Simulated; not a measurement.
# PtC6O6, r2SCAN: a self-consistent calculation at fixed positions

Program: an electronic-structure code (development build), plane waves with its own PAW datasets. The system is an isolated atom, molecule or cluster in a periodic box.

## Input

Lengths are in Å, energies in eV and positions fractional. Keys for the starting density, mixing and convergence are left out.

```yaml
crystal:
  lattice:
    - [14.568294, 0.0, 0.0]
    - [0.0, 14.568294, 0.0]
    - [0.0, 0.0, 14.568294]
  atoms:
    - { symbol: Pt, position: [0.5, 0.5, 0.5] }
    - { symbol: C, position: [0.636925267, 0.5, 0.5] }
    - { symbol: O, position: [0.715863817, 0.5, 0.5] }
    - { symbol: C, position: [0.5, 0.636925267, 0.5] }
    - { symbol: O, position: [0.5, 0.715863817, 0.5] }
    - { symbol: C, position: [0.363074733, 0.5, 0.5] }
    - { symbol: O, position: [0.284136183, 0.5, 0.5] }
    - { symbol: C, position: [0.5, 0.363074733, 0.5] }
    - { symbol: O, position: [0.5, 0.284136183, 0.5] }
    - { symbol: C, position: [0.5, 0.5, 0.636925267] }
    - { symbol: O, position: [0.5, 0.5, 0.715863817] }
    - { symbol: C, position: [0.5, 0.5, 0.363074733] }
    - { symbol: O, position: [0.5, 0.5, 0.284136183] }
kpoints:
  mp_grid: { grid: [1, 1, 1], shift: [0.0, 0.0, 0.0] }
magnetization:
  spin_polarized: false
scf:
  occupations: { method: fermi_dirac }
  lower_state_search: "off"
hamiltonian:
  pseudopotentials: { kind: paw }
  xc: r2scan
basis:
  ecutwfc: 500
```

## Result

- Free energy: -17439.6489 eV per cell, -1341.5115 eV per atom (its zero depends on the PAW datasets)
- Energy extrapolated to zero smearing: -17439.3117 eV per cell
- Valence electrons: 78
- k-points at the start of the run: 1
- Spin: not polarised

Electrons near each atom are the smooth valence density's integral over a sphere (radii in Å: Pt 1.40, C 1.06, O 0.95). The spheres may overlap, only waves up to 11 Å⁻¹ are summed, and the values aren't ionic charges.

| Atom | Electrons |
|---|---|
| Pt 1 | 17.97 |
| C 2 | 4.91 |
| O 3 | 5.99 |
| C 4 | 4.91 |
| O 5 | 5.99 |
| C 6 | 4.91 |
| O 7 | 5.99 |
| C 8 | 4.91 |
| O 9 | 5.99 |
| C 10 | 4.91 |
| O 11 | 5.99 |
| C 12 | 4.91 |
| O 13 | 5.99 |

Long-wave Fourier components of the smooth valence density, as its integral over the cell times exp(-iG·r), in electrons:

| h k l | d, Å | Re | Im |
|---|---|---|---|
| 0 0 1 | 14.568 | -64.3 | 0.00 |
| 0 1 0 | 14.568 | -64.3 | 0.00 |
| 1 0 0 | 14.568 | -64.3 | 0.00 |
| 0 1 1 | 10.301 | 51.0 | 0.00 |
| 0 1 -1 | 10.301 | 51.0 | 0.00 |
| 1 0 1 | 10.301 | 51.0 | 0.00 |
| 1 0 -1 | 10.301 | 51.0 | 0.00 |
| 1 1 0 | 10.301 | 51.0 | 0.00 |
| 1 -1 0 | 10.301 | 51.0 | 0.00 |
| 1 1 1 | 8.411 | -38.2 | 0.00 |
| 1 1 -1 | 8.411 | -38.2 | 0.00 |
| 1 -1 1 | 8.411 | -38.2 | 0.00 |
| 1 -1 -1 | 8.411 | -38.2 | 0.00 |
| 0 0 2 | 7.284 | 41.9 | 0.00 |

This state isn't known to be the ground state.
